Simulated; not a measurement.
# Si8Hf4La4, r2SCAN: a self-consistent calculation at fixed positions

Program: an electronic-structure code (development build), plane waves with its own PAW datasets. The cell is a known structure type with other elements put in, at an estimated volume. It was generated, and needn't be a real material.

## Input

Lengths are in Å, energies in eV and positions fractional. Keys for the starting density, mixing and convergence are left out.

```yaml
crystal:
  lattice:
    - [8.608623, 0.0, 0.0]
    - [0.0, 4.099344, 0.0]
    - [0.0, 0.0, 11.532102]
  atoms:
    - { symbol: Si, position: [0.23, 0.25, 0.431] }
    - { symbol: Si, position: [0.27, 0.75, 0.931] }
    - { symbol: Si, position: [0.73, 0.25, 0.069] }
    - { symbol: Si, position: [0.77, 0.75, 0.569] }
    - { symbol: Hf, position: [0.998, 0.25, 0.613] }
    - { symbol: Hf, position: [0.502, 0.75, 0.113] }
    - { symbol: Hf, position: [0.498, 0.25, 0.887] }
    - { symbol: Hf, position: [0.002, 0.75, 0.387] }
    - { symbol: Si, position: [0.664, 0.25, 0.674] }
    - { symbol: Si, position: [0.836, 0.75, 0.174] }
    - { symbol: Si, position: [0.164, 0.25, 0.826] }
    - { symbol: Si, position: [0.336, 0.75, 0.326] }
    - { symbol: La, position: [0.135, 0.25, 0.136] }
    - { symbol: La, position: [0.365, 0.75, 0.636] }
    - { symbol: La, position: [0.635, 0.25, 0.364] }
    - { symbol: La, position: [0.865, 0.75, 0.864] }
kpoints:
  mp_grid: { grid: [2, 5, 2], shift: [0.5, 0.5, 0.0] }
magnetization:
  spin_polarized: false
scf:
  occupations: { method: fermi_dirac }
  lower_state_search: "off"
hamiltonian:
  pseudopotentials: { kind: paw }
  xc: r2scan
basis:
  ecutwfc: 500
```

## Result

- Free energy: -93112.1630 eV per cell, -5819.5102 eV per atom (its zero depends on the PAW datasets)
- Energy extrapolated to zero smearing: -93111.9596 eV per cell
- Valence electrons: 180
- k-points at the start of the run: 6
- Spin: not polarised

Electrons near each atom are the smooth valence density's integral over a sphere (radii in Å: Si 1.40, Hf 1.40, La 1.40). The spheres may overlap, only waves up to 11 Å⁻¹ are summed, and the values aren't ionic charges.

| Atom | Electrons |
|---|---|
| Si 1 | 3.29 |
| Si 2 | 3.29 |
| Si 3 | 3.29 |
| Si 4 | 3.29 |
| Hf 5 | 23.78 |
| Hf 6 | 23.78 |
| Hf 7 | 23.78 |
| Hf 8 | 23.78 |
| Si 9 | 3.25 |
| Si 10 | 3.25 |
| Si 11 | 3.25 |
| Si 12 | 3.25 |
| La 13 | 8.11 |
| La 14 | 8.11 |
| La 15 | 8.11 |
| La 16 | 8.11 |

Long-wave Fourier components of the smooth valence density, as its integral over the cell times exp(-iG·r), in electrons:

| h k l | d, Å | Re | Im |
|---|---|---|---|
| 1 0 1 | 6.899 | -55.4 | 0.00 |
| 1 0 -1 | 6.899 | -55.4 | 0.00 |
| 0 0 2 | 5.766 | 10.2 | 0.00 |
| 1 0 2 | 4.791 | -5.56 | 0.00 |
| 1 0 -2 | 4.791 | 5.56 | 0.00 |
| 2 0 0 | 4.304 | 68.0 | 0.00 |
| 2 0 1 | 4.033 | -13.5 | 0.00 |
| 2 0 -1 | 4.033 | 13.5 | 0.00 |
| 0 1 1 | 3.863 | 38.4 | 0.00 |
| 0 1 -1 | 3.863 | -38.4 | 0.00 |
| 1 1 1 | 3.524 | -7.37 | 0.00 |
| 1 1 -1 | 3.524 | -7.37 | 0.00 |
| 1 -1 1 | 3.524 | 7.37 | 0.00 |
| 1 -1 -1 | 3.524 | 7.37 | 0.00 |

This state isn't known to be the ground state.
